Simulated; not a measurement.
# SmCl5, a composed functional: a self-consistent calculation at fixed positions

Program: an electronic-structure code (development build), plane waves with its own PAW datasets. The cell is a slab in vacuum. It was generated, and needn't be a real material.

## Input

Lengths are in Å, energies in eV and positions fractional. Keys for the starting density, mixing and convergence are left out.

```yaml
crystal:
  lattice:
    - [5.736612, 0.0, 0.0]
    - [-2.848404, -5.97235, 0.0]
    - [0.0, 0.0, 22.0113318]
  atoms:
    - { symbol: Sm, position: [0.230061, 0.969208, 0.50152464] }
    - { symbol: Cl, position: [0.459955, 0.41849, 0.53352647] }
    - { symbol: Cl, position: [0.343801, 0.125705, 0.38616473] }
    - { symbol: Cl, position: [0.032504, 0.578853, 0.45092669] }
    - { symbol: Cl, position: [0.132882, 0.848472, 0.61383527] }
    - { symbol: Cl, position: [0.793351, 0.040556, 0.50234028] }
kpoints:
  mp_grid: { grid: [4, 3, 1], shift: [0.0, 0.5, 0.0] }
magnetization:
  spin_polarized: true
scf:
  occupations: { method: fermi_dirac }
hamiltonian:
  pseudopotentials: { kind: paw }
  xc: { exchange: { rpbe: 0.12, pbe: 0.88 }, correlation: pbesol }
efield:
  axis: 3
  dipole_correction: true
  amplitude: -0.214
basis:
  ecutwfc: 420
```

## Result

- Free energy: -13678.3835 eV per cell, -2279.7306 eV per atom (its zero depends on the PAW datasets)
- Energy extrapolated to zero smearing: -13678.1942 eV per cell
- Valence electrons: 51
- k-points at the start of the run: 7
- Spin: collinear
- Total spin moment of the cell: about 3.0 μB

Electrons near each atom are the smooth valence density's integral over a sphere (radii in Å: Sm 1.40, Cl 1.28). The spheres may overlap, only waves up to 11 Å⁻¹ are summed, and the values aren't ionic charges. The spin moments are the program's own, from other spheres that don't overlap.

| Atom | Electrons | Spin moment, μB |
|---|---|---|
| Sm 1 | 13.60 | 5.02 |
| Cl 2 | 6.01 | -0.45 |
| Cl 3 | 6.01 | -0.45 |
| Cl 4 | 6.06 | -0.38 |
| Cl 5 | 6.09 | -0.28 |
| Cl 6 | 6.12 | -0.23 |

Long-wave Fourier components of the smooth valence density, as its integral over the cell times exp(-iG·r), in electrons:

| h k l | d, Å | Re | Im |
|---|---|---|---|
| 0 0 1 | 22.011 | -46.4 | -0.34 |
| 0 0 2 | 11.006 | 34.9 | 0.57 |
| 0 0 3 | 7.337 | -22.0 | -0.58 |
| 0 1 0 | 5.972 | 15.7 | 1.56 |
| 0 1 1 | 5.764 | -18.4 | -1.07 |
| 0 1 -1 | 5.764 | -9.68 | -1.55 |
| 0 0 4 | 5.503 | 13.0 | 0.31 |
| 0 1 2 | 5.249 | 15.9 | 0.13 |
| 0 1 -2 | 5.249 | 4.35 | 1.28 |
| 1 0 0 | 5.178 | 3.80 | -18.0 |
| 1 -1 0 | 5.164 | -0.74 | -20.5 |
| 1 0 1 | 5.040 | -3.77 | 17.4 |
| 1 0 -1 | 5.040 | -3.15 | 13.9 |
| 1 -1 1 | 5.028 | 0.46 | 18.8 |

This state isn't known to be the ground state. An open f shell has many self-consistent states, and a run often ends in a higher one.
